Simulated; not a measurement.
# O9BaTa2Bi2, PBE: a self-consistent calculation at fixed positions

Program: an electronic-structure code (development build), plane waves with its own PAW datasets. The cell is strained, with displaced atoms. It was generated, and needn't be a real material.

## Input

Lengths are in Å, energies in eV and positions fractional. Keys for the starting density, mixing and convergence are left out.

```yaml
crystal:
  lattice:
    - [0.011444, 3.984706, 0.004122]
    - [3.996243, 0.011444, 0.011693]
    - [1.965745, 1.984645, -12.961692]
  atoms:
    - { symbol: O, position: [0.301219, 0.337208, 0.29432] }
    - { symbol: O, position: [0.71874, 0.610028, 0.668606] }
    - { symbol: Ba, position: [0.939053, 0.066925, 0.003554] }
    - { symbol: Ta, position: [0.438132, 0.458704, 0.158755] }
    - { symbol: Ta, position: [0.612986, 0.622148, 0.806333] }
    - { symbol: O, position: [0.573244, 0.562529, 0.981055] }
    - { symbol: O, position: [0.739124, 0.222115, 0.492139] }
    - { symbol: O, position: [0.214255, 0.774938, 0.494331] }
    - { symbol: O, position: [0.939373, 0.368387, 0.157318] }
    - { symbol: O, position: [0.373686, 0.90874, 0.148635] }
    - { symbol: O, position: [0.117042, 0.542894, 0.825938] }
    - { symbol: O, position: [0.551387, 0.086888, 0.850448] }
    - { symbol: Bi, position: [0.22584, 0.231637, 0.603953] }
    - { symbol: Bi, position: [0.835063, 0.803738, 0.401916] }
kpoints:
  mp_grid: { grid: [5, 5, 2], shift: [0.0, 0.0, 0.5] }
magnetization:
  spin_polarized: false
scf:
  occupations: { method: fermi_dirac }
  lower_state_search: "off"
hamiltonian:
  pseudopotentials: { kind: paw }
  xc: pbe
basis:
  ecutwfc: 420
```

## Result

- Free energy: -55721.2934 eV per cell, -3980.0924 eV per atom (its zero depends on the PAW datasets)
- Energy extrapolated to zero smearing: -55721.2914 eV per cell
- Valence electrons: 120
- k-points at the start of the run: 25
- Spin: not polarised

Electrons near each atom are the smooth valence density's integral over a sphere (radii in Å: O 0.95, Ba 1.40, Ta 1.40, Bi 1.40). The spheres may overlap, only waves up to 11 Å⁻¹ are summed, and the values aren't ionic charges.

| Atom | Electrons |
|---|---|
| O 1 | 5.72 |
| O 2 | 5.73 |
| Ba 3 | 7.52 |
| Ta 4 | 12.19 |
| Ta 5 | 11.73 |
| O 6 | 5.67 |
| O 7 | 5.61 |
| O 8 | 5.63 |
| O 9 | 5.77 |
| O 10 | 5.83 |
| O 11 | 5.73 |
| O 12 | 5.69 |
| Bi 13 | 12.43 |
| Bi 14 | 12.63 |

Long-wave Fourier components of the smooth valence density, as its integral over the cell times exp(-iG·r), in electrons:

| h k l | d, Å | Re | Im |
|---|---|---|---|
| 0 0 1 | 12.969 | -0.08 | 1.37 |
| 0 0 2 | 6.485 | 2.65 | -3.50 |
| 0 0 3 | 4.323 | -20.6 | -4.17 |
| 0 1 0 | 3.953 | -14.3 | -0.45 |
| 0 1 1 | 3.946 | -11.3 | -3.95 |
| 1 0 0 | 3.940 | -8.96 | 1.94 |
| 1 0 1 | 3.937 | -17.6 | -0.83 |
| 0 1 -1 | 3.636 | -4.49 | 2.20 |
| 1 0 -1 | 3.622 | -5.81 | 4.86 |
| 0 1 2 | 3.619 | -1.34 | 5.00 |
| 1 0 2 | 3.616 | -6.21 | 7.06 |
| 0 0 4 | 3.242 | -12.5 | 1.61 |
| 0 1 -2 | 3.175 | 28.9 | -4.21 |
| 1 0 -2 | 3.163 | 23.1 | 2.85 |

This state isn't known to be the ground state.
